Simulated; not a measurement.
# O2Ho2Se, PBE: a self-consistent calculation at fixed positions

Program: an electronic-structure code (development build), plane waves with its own PAW datasets. The cell is a slab in vacuum. It was generated, and needn't be a real material.

## Input

Lengths are in Å, energies in eV and positions fractional. Keys for the starting density, mixing and convergence are left out.

```yaml
crystal:
  lattice:
    - [3.872194, 0.0, 0.0]
    - [-1.896925, 7.599905, 0.0]
    - [0.0, 0.0, 19.44532377]
  atoms:
    - { symbol: O, position: [0.484304, 0.532349, 0.48558974] }
    - { symbol: O, position: [0.85642, 0.261469, 0.49591101] }
    - { symbol: Ho, position: [0.430529, 0.307687, 0.43712309], spin: 4.0 }
    - { symbol: Ho, position: [0.009747, 0.546875, 0.56287691], spin: -4.0 }
    - { symbol: Se, position: [0.219174, 0.912256, 0.49461284] }
kpoints:
  mp_grid: { grid: [5, 3, 1], shift: [0.5, 0.5, 0.0] }
magnetization:
  spin_polarized: true
scf:
  occupations: { method: fermi_dirac }
hamiltonian:
  pseudopotentials: { kind: paw }
  xc: pbe
efield:
  axis: 3
  dipole_correction: true
basis:
  ecutwfc: 420
```

## Result

- Free energy: -29244.9615 eV per cell, -5848.9923 eV per atom (its zero depends on the PAW datasets)
- Energy extrapolated to zero smearing: -29244.8569 eV per cell
- Valence electrons: 70
- k-points at the start of the run: 8
- Spin: collinear
- Total spin moment of the cell: about 0.2 μB

Electrons near each atom are the smooth valence density's integral over a sphere (radii in Å: O 0.95, Ho 1.40, Se 1.40). The spheres may overlap, only waves up to 11 Å⁻¹ are summed, and the values aren't ionic charges. The spin moments are the program's own, from other spheres that don't overlap.

| Atom | Electrons | Spin moment, μB |
|---|---|---|
| O 1 | 5.66 | 0.03 |
| O 2 | 5.58 | 0.04 |
| Ho 3 | 19.19 | 3.63 |
| Ho 4 | 18.77 | -3.43 |
| Se 5 | 14.69 | 0.00 |

Long-wave Fourier components of the smooth valence density, as its integral over the cell times exp(-iG·r), in electrons:

| h k l | d, Å | Re | Im |
|---|---|---|---|
| 0 0 1 | 19.445 | -66.1 | -1.22 |
| 0 0 2 | 9.723 | 55.3 | 2.45 |
| 0 1 0 | 7.600 | -18.1 | -8.94 |
| 0 1 1 | 7.079 | 7.59 | 3.79 |
| 0 1 -1 | 7.079 | 24.5 | 12.2 |
| 0 0 3 | 6.482 | -40.3 | -3.58 |
| 0 1 2 | 5.988 | 4.67 | 2.10 |
| 0 1 -2 | 5.988 | -25.7 | -12.8 |
| 0 1 3 | 4.932 | -16.1 | -7.53 |
| 0 1 -3 | 4.932 | 21.5 | 10.8 |
| 0 0 4 | 4.861 | 24.2 | 4.47 |
| 0 1 4 | 4.095 | 24.4 | 11.5 |
| 0 1 -4 | 4.095 | -13.4 | -6.80 |
| 0 0 5 | 3.889 | -9.77 | -5.08 |

This state isn't known to be the ground state. An open f shell has many self-consistent states, and a run often ends in a higher one.
